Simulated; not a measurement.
# Pd2SnTm, r2SCAN: a self-consistent calculation at fixed positions

Program: an electronic-structure code (development build), plane waves with its own PAW datasets. The cell is strained, with displaced atoms. It was generated, and needn't be a real material.

## Input

Lengths are in Å, energies in eV and positions fractional. Keys for the starting density, mixing and convergence are left out.

```yaml
crystal:
  lattice:
    - [-0.000464, 3.249602, 3.182626]
    - [3.168441, -0.044969, 3.227131]
    - [3.211983, 3.33765, -0.088512]
  atoms:
    - { symbol: Pd, position: [0.255422, 0.245319, 0.253158], spin: 1.0 }
    - { symbol: Pd, position: [0.744149, 0.760883, 0.733676], spin: 1.0 }
    - { symbol: Sn, position: [0.996611, 0.985071, 0.003759] }
    - { symbol: Tm, position: [0.484097, 0.503617, 0.518941], spin: 2.0 }
kpoints:
  mp_grid: { grid: [5, 5, 5], shift: [0.0, 0.0, 0.0] }
magnetization:
  spin_polarized: true
scf:
  occupations: { method: fermi_dirac, width: 0.0134 }
hamiltonian:
  pseudopotentials: { kind: paw }
  xc: r2scan
basis:
  ecutwfc: 500
```

## Result

- Free energy: -32935.9775 eV per cell, -8233.9944 eV per atom (its zero depends on the PAW datasets)
- Energy extrapolated to zero smearing: -32935.9762 eV per cell
- Valence electrons: 73
- k-points at the start of the run: 63
- Spin: collinear
- Total spin moment of the cell: about 1.7 μB

Electrons near each atom are the smooth valence density's integral over a sphere (radii in Å: Pd 1.40, Sn 1.40, Tm 1.40). The spheres may overlap, only waves up to 11 Å⁻¹ are summed, and the values aren't ionic charges. The spin moments are the program's own, from other spheres that don't overlap.

| Atom | Electrons | Spin moment, μB |
|---|---|---|
| Pd 1 | 17.51 | 0.01 |
| Pd 2 | 17.54 | 0.01 |
| Sn 3 | 12.47 | 0.00 |
| Tm 4 | 21.02 | 1.70 |

Long-wave Fourier components of the smooth valence density, as its integral over the cell times exp(-iG·r), in electrons:

| h k l | d, Å | Re | Im |
|---|---|---|---|
| 0 0 1 | 3.837 | -9.52 | 1.82 |
| 0 1 0 | 3.768 | -6.63 | 1.28 |
| 1 0 0 | 3.704 | -8.78 | -1.55 |
| 1 1 1 | 3.702 | -6.63 | 1.64 |
| 1 0 1 | 3.314 | 0.40 | -1.41 |
| 1 1 0 | 3.247 | 0.19 | 2.73 |
| 0 1 1 | 3.190 | 0.13 | -2.23 |
| 0 1 -1 | 2.368 | 38.1 | 0.90 |
| 1 1 2 | 2.313 | 37.1 | -0.51 |
| 1 0 -1 | 2.291 | 36.7 | 2.38 |
| 1 -1 0 | 2.284 | 36.7 | 1.51 |
| 2 1 1 | 2.274 | 36.6 | 1.87 |
| 1 2 1 | 2.261 | 36.3 | 0.35 |
| 1 0 2 | 2.020 | -3.89 | 1.66 |

This state isn't known to be the ground state. An open f shell has many self-consistent states, and a run often ends in a higher one.
